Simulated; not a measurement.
# La2Cu2Ga6, a composed functional: a self-consistent calculation at fixed positions

Program: an electronic-structure code (development build), plane waves with its own PAW datasets. The cell is strained, with displaced atoms. It was generated, and needn't be a real material.

## Input

Lengths are in Å, energies in eV and positions fractional. Keys for the starting density, mixing and convergence are left out.

```yaml
crystal:
  lattice:
    - [-2.275546, 2.188823, 5.511127]
    - [4.360375, -0.116465, -0.030443]
    - [2.042616, 6.464289, -5.564734]
  atoms:
    - { symbol: La, position: [0.2212, 0.218816, 0.955394] }
    - { symbol: La, position: [0.662542, 0.140492, 0.398443] }
    - { symbol: Cu, position: [0.345634, 0.578983, 0.229771] }
    - { symbol: Cu, position: [0.73858, 0.506737, 0.701096] }
    - { symbol: Ga, position: [0.357277, 0.408287, 0.584763] }
    - { symbol: Ga, position: [0.802986, 0.369197, 0.060093] }
    - { symbol: Ga, position: [0.02239, 0.883815, 0.271591] }
    - { symbol: Ga, position: [0.595422, 0.922508, 0.800949] }
    - { symbol: Ga, position: [0.076663, 0.719318, 0.630784] }
    - { symbol: Ga, position: [0.683096, 0.780291, 0.148336] }
kpoints:
  mp_grid: { grid: [3, 5, 3], shift: [0.0, 0.0, 0.5] }
magnetization:
  spin_polarized: false
scf:
  occupations: { method: fermi_dirac }
  lower_state_search: "off"
hamiltonian:
  pseudopotentials: { kind: paw }
  xc: { exchange: { slater: 0.41, b88: 0.59 }, correlation: lyp }
basis:
  ecutwfc: 420
```

## Result

- Free energy: -47962.3123 eV per cell, -4796.2312 eV per atom (its zero depends on the PAW datasets)
- Energy extrapolated to zero smearing: -47962.2511 eV per cell
- Valence electrons: 138
- k-points at the start of the run: 23
- Spin: not polarised

Electrons near each atom are the smooth valence density's integral over a sphere (radii in Å: La 1.40, Cu 1.40, Ga 1.40). The spheres may overlap, only waves up to 11 Å⁻¹ are summed, and the values aren't ionic charges.

| Atom | Electrons |
|---|---|
| La 1 | 8.16 |
| La 2 | 8.24 |
| Cu 3 | 18.59 |
| Cu 4 | 18.84 |
| Ga 5 | 12.07 |
| Ga 6 | 12.07 |
| Ga 7 | 12.44 |
| Ga 8 | 11.95 |
| Ga 9 | 12.05 |
| Ga 10 | 12.92 |

Long-wave Fourier components of the smooth valence density, as its integral over the cell times exp(-iG·r), in electrons:

| h k l | d, Å | Re | Im |
|---|---|---|---|
| 0 0 1 | 8.081 | 0.24 | -3.37 |
| 1 0 0 | 5.562 | -9.84 | 13.9 |
| 1 0 -1 | 5.509 | 10.8 | 12.7 |
| 1 -1 -1 | 4.070 | -23.0 | 21.8 |
| 0 0 2 | 4.041 | -31.9 | -32.3 |
| 0 1 0 | 4.031 | -24.5 | 17.0 |
| 1 0 1 | 4.006 | -13.7 | 8.33 |
| 1 0 -2 | 3.946 | 1.64 | -2.61 |
| 1 -1 0 | 3.918 | 7.82 | -1.11 |
| 0 1 1 | 3.741 | 15.2 | -10.2 |
| 0 1 -1 | 3.486 | -2.33 | 3.34 |
| 1 -1 -2 | 3.406 | 4.37 | 3.68 |
| 1 -1 1 | 3.154 | 18.9 | 2.41 |
| 0 1 2 | 2.989 | 15.4 | 0.92 |

This state isn't known to be the ground state.
